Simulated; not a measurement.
# Ba2F2Zn2Sb2Cu, PBE with spin-orbit coupling: a self-consistent calculation at fixed positions

Program: an electronic-structure code (development build), plane waves with its own PAW datasets. The cell is a crystal's, with a point defect. It was generated, and needn't be a real material.

## Input

Lengths are in Å, energies in eV and positions fractional. Keys for the starting density, mixing and convergence are left out.

```yaml
crystal:
  lattice:
    - [4.522552, -0.0909, -0.057141]
    - [-0.0909, 4.665695, -0.066116]
    - [-0.125897, -0.145671, 10.756488]
  atoms:
    - { symbol: Ba, position: [0.730309, 0.743694, 0.342871] }
    - { symbol: Ba, position: [0.268003, 0.244826, 0.651597] }
    - { symbol: F, position: [0.251627, 0.736996, 0.491829] }
    - { symbol: F, position: [0.752886, 0.242937, 0.503686] }
    - { symbol: Zn, position: [0.241902, 0.751232, 0.001824] }
    - { symbol: Zn, position: [0.756253, 0.24551, 0.000131] }
    - { symbol: Sb, position: [0.252838, 0.244412, 0.165607] }
    - { symbol: Sb, position: [0.754299, 0.749783, 0.834058] }
    - { symbol: Cu, position: [0.628639, 0.59722, 0.078356] }
kpoints:
  mp_grid: { grid: [4, 4, 2], shift: [0.5, 0.0, 0.0] }
magnetization:
  noncollinear: true
  spin_orbit: true
scf:
  occupations: { method: methfessel_paxton, width: 0.0204 }
hamiltonian:
  pseudopotentials: { kind: paw_fr }
  xc: pbe
basis:
  ecutwfc: 420
```

## Result

- Free energy: -39768.2723 eV per cell, -4418.6969 eV per atom (its zero depends on the PAW datasets)
- Energy extrapolated to zero smearing: -39768.2723 eV per cell
- Valence electrons: 107
- k-points at the start of the run: 16
- Spin: spinor wavefunctions, with every site's spin moment under 0.01 μB

Electrons near each atom are the smooth valence density's integral over a sphere (radii in Å: Ba 1.40, F 0.96, Zn 1.40, Sb 1.40, Cu 1.40). The spheres may overlap, only waves up to 11 Å⁻¹ are summed, and the values aren't ionic charges.

| Atom | Electrons |
|---|---|
| Ba 1 | 7.33 |
| Ba 2 | 7.29 |
| F 3 | 6.66 |
| F 4 | 6.66 |
| Zn 5 | 11.41 |
| Zn 6 | 11.68 |
| Sb 7 | 13.14 |
| Sb 8 | 13.12 |
| Cu 9 | 19.25 |

Long-wave Fourier components of the smooth valence density, as its integral over the cell times exp(-iG·r), in electrons:

| h k l | d, Å | Re | Im |
|---|---|---|---|
| 0 0 1 | 10.751 | 30.0 | -9.28 |
| 0 0 2 | 5.375 | 26.7 | -14.5 |
| 0 1 0 | 4.662 | -13.4 | 9.75 |
| 1 0 0 | 4.519 | -11.9 | 12.2 |
| 0 1 -1 | 4.322 | -5.83 | 2.11 |
| 0 1 1 | 4.233 | -16.4 | 14.9 |
| 1 0 -1 | 4.204 | -3.02 | 4.73 |
| 1 0 1 | 4.129 | -13.8 | 16.4 |
| 0 0 3 | 3.584 | -3.84 | -16.1 |
| 0 1 -2 | 3.572 | 12.1 | -5.44 |
| 1 0 -2 | 3.503 | 10.8 | -3.39 |
| 0 1 2 | 3.473 | -25.7 | 14.4 |
| 1 0 2 | 3.417 | -19.7 | 15.1 |
| 1 -1 0 | 3.312 | 12.8 | -3.02 |

This state isn't known to be the ground state.
